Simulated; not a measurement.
# Ni2Y2Al4, a composed functional: a self-consistent calculation at fixed positions

Program: an electronic-structure code (development build), plane waves with its own PAW datasets. The cell is a known structure type with other elements put in, at an estimated volume. It was generated, and needn't be a real material.

## Input

Lengths are in Å, energies in eV and positions fractional. Keys for the starting density, mixing and convergence are left out.

```yaml
crystal:
  lattice:
    - [3.890096, 0.0, 0.0]
    - [1.945048, -4.696746, 0.0]
    - [0.0, 0.0, -6.580854]
  atoms:
    - { symbol: Ni, position: [0.78756, 0.42488, 0.75] }
    - { symbol: Ni, position: [0.21244, 0.57512, 0.25] }
    - { symbol: "Y", position: [0.06858, 0.86284, 0.75] }
    - { symbol: "Y", position: [0.93142, 0.13716, 0.25] }
    - { symbol: Al, position: [0.35706, 0.28588, 0.95022] }
    - { symbol: Al, position: [0.64294, 0.71412, 0.45022] }
    - { symbol: Al, position: [0.64294, 0.71412, 0.04978] }
    - { symbol: Al, position: [0.35706, 0.28588, 0.54978] }
kpoints:
  mp_grid: { grid: [5, 4, 3], shift: [0.5, 0.5, 0.5] }
magnetization:
  spin_polarized: false
scf:
  occupations: { method: gaussian, width: 0.0324 }
  lower_state_search: "off"
hamiltonian:
  pseudopotentials: { kind: paw }
  xc: { exchange: { rpbe: 0.24, b88: 0.76 }, correlation: pbe }
basis:
  ecutwfc: 420
```

## Result

- Free energy: -21579.8209 eV per cell, -2697.4776 eV per atom (its zero depends on the PAW datasets)
- Energy extrapolated to zero smearing: -21579.8186 eV per cell
- Valence electrons: 70
- k-points at the start of the run: 20
- Spin: not polarised

Electrons near each atom are the smooth valence density's integral over a sphere (radii in Å: Ni 1.38, Y 1.40, Al 1.40). The spheres may overlap, only waves up to 11 Å⁻¹ are summed, and the values aren't ionic charges.

| Atom | Electrons |
|---|---|
| Ni 1 | 18.18 |
| Ni 2 | 18.18 |
| Y 3 | 9.20 |
| Y 4 | 9.20 |
| Al 5 | 2.54 |
| Al 6 | 2.54 |
| Al 7 | 2.54 |
| Al 8 | 2.54 |

Long-wave Fourier components of the smooth valence density, as its integral over the cell times exp(-iG·r), in electrons:

| h k l | d, Å | Re | Im |
|---|---|---|---|
| 0 1 0 | 4.697 | -19.7 | 0.00 |
| 0 1 1 | 3.823 | 4.78 | 0.00 |
| 0 1 -1 | 3.823 | -4.78 | 0.00 |
| 1 0 0 | 3.594 | 16.0 | 0.00 |
| 1 1 0 | 3.594 | 16.0 | 0.00 |
| 0 0 2 | 3.290 | -37.8 | 0.00 |
| 1 0 1 | 3.154 | -21.9 | 0.00 |
| 1 0 -1 | 3.154 | 21.9 | 0.00 |
| 1 1 1 | 3.154 | 21.9 | 0.00 |
| 1 1 -1 | 3.154 | -21.9 | 0.00 |
| 0 1 2 | 2.695 | 16.8 | 0.00 |
| 0 1 -2 | 2.695 | 16.8 | 0.00 |
| 1 2 0 | 2.439 | -13.0 | 0.00 |
| 1 -1 0 | 2.439 | -13.1 | 0.00 |

This state isn't known to be the ground state.
